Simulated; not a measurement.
# SnAs2Se6Rb2, r2SCAN: a self-consistent calculation at fixed positions

Program: an electronic-structure code (development build), plane waves with its own PAW datasets. The cell is a known structure type with other elements put in, at an estimated volume. It was generated, and needn't be a real material.

## Input

Lengths are in Å, energies in eV and positions fractional. Keys for the starting density, mixing and convergence are left out.

```yaml
crystal:
  lattice:
    - [3.50459, 6.070125, 0.0]
    - [-3.50459, 6.070125, 0.0]
    - [0.0, 0.0, 7.517363]
  atoms:
    - { symbol: Sn, position: [0.0, 0.0, 0.0] }
    - { symbol: As, position: [0.3333, 0.3334, 0.0665] }
    - { symbol: As, position: [0.6667, 0.6666, 0.9335] }
    - { symbol: Se, position: [0.1163, 0.2205, 0.2262] }
    - { symbol: Se, position: [0.6632, 0.1163, 0.2262] }
    - { symbol: Se, position: [0.2205, 0.6632, 0.2262] }
    - { symbol: Se, position: [0.8837, 0.7795, 0.7738] }
    - { symbol: Se, position: [0.3368, 0.8837, 0.7738] }
    - { symbol: Se, position: [0.7795, 0.3368, 0.7738] }
    - { symbol: Rb, position: [0.3333, 0.3334, 0.6033] }
    - { symbol: Rb, position: [0.6667, 0.6666, 0.3967] }
kpoints:
  mp_grid: { grid: [3, 3, 3], shift: [0.0, 0.0, 0.0] }
magnetization:
  spin_polarized: false
scf:
  occupations: { method: gaussian, width: 0.1426 }
  lower_state_search: "off"
hamiltonian:
  pseudopotentials: { kind: paw }
  xc: r2scan
basis:
  ecutwfc: 500
```

## Result

- Free energy: -55199.7479 eV per cell, -5018.1589 eV per atom (its zero depends on the PAW datasets)
- Energy extrapolated to zero smearing: -55199.7479 eV per cell
- Valence electrons: 158
- k-points at the start of the run: 14
- Spin: not polarised

Electrons near each atom are the smooth valence density's integral over a sphere (radii in Å: Sn 1.40, As 1.40, Se 1.40, Rb 1.40). The spheres may overlap, only waves up to 11 Å⁻¹ are summed, and the values aren't ionic charges.

| Atom | Electrons |
|---|---|
| Sn 1 | 12.20 |
| As 2 | 14.09 |
| As 3 | 14.09 |
| Se 4 | 15.08 |
| Se 5 | 15.08 |
| Se 6 | 15.08 |
| Se 7 | 15.08 |
| Se 8 | 15.08 |
| Se 9 | 15.08 |
| Rb 10 | 7.44 |
| Rb 11 | 7.44 |

Long-wave Fourier components of the smooth valence density, as the integral over the cell of the density times exp(-iG·r), in electrons:

| h k l | d, Å | Re | Im |
|---|---|---|---|
| 0 0 1 | 7.517 | 38.9 | 0.00 |
| 0 1 0 | 6.070 | 3.20 | 0.00 |
| 1 0 0 | 6.070 | 3.22 | 0.00 |
| 1 1 0 | 6.070 | 3.22 | 0.00 |
| 0 1 1 | 4.723 | -17.2 | 0.00 |
| 0 1 -1 | 4.723 | 29.3 | 0.00 |
| 1 0 1 | 4.723 | -17.2 | 0.00 |
| 1 0 -1 | 4.723 | 29.3 | 0.00 |
| 1 1 1 | 4.723 | 29.3 | 0.00 |
| 1 1 -1 | 4.723 | -17.2 | 0.00 |
| 0 0 2 | 3.759 | -43.5 | 0.00 |
| 1 -1 0 | 3.505 | 14.3 | 0.00 |
| 1 2 0 | 3.505 | 14.3 | 0.00 |
| 2 1 0 | 3.505 | 14.3 | 0.00 |

This state isn't known to be the ground state.
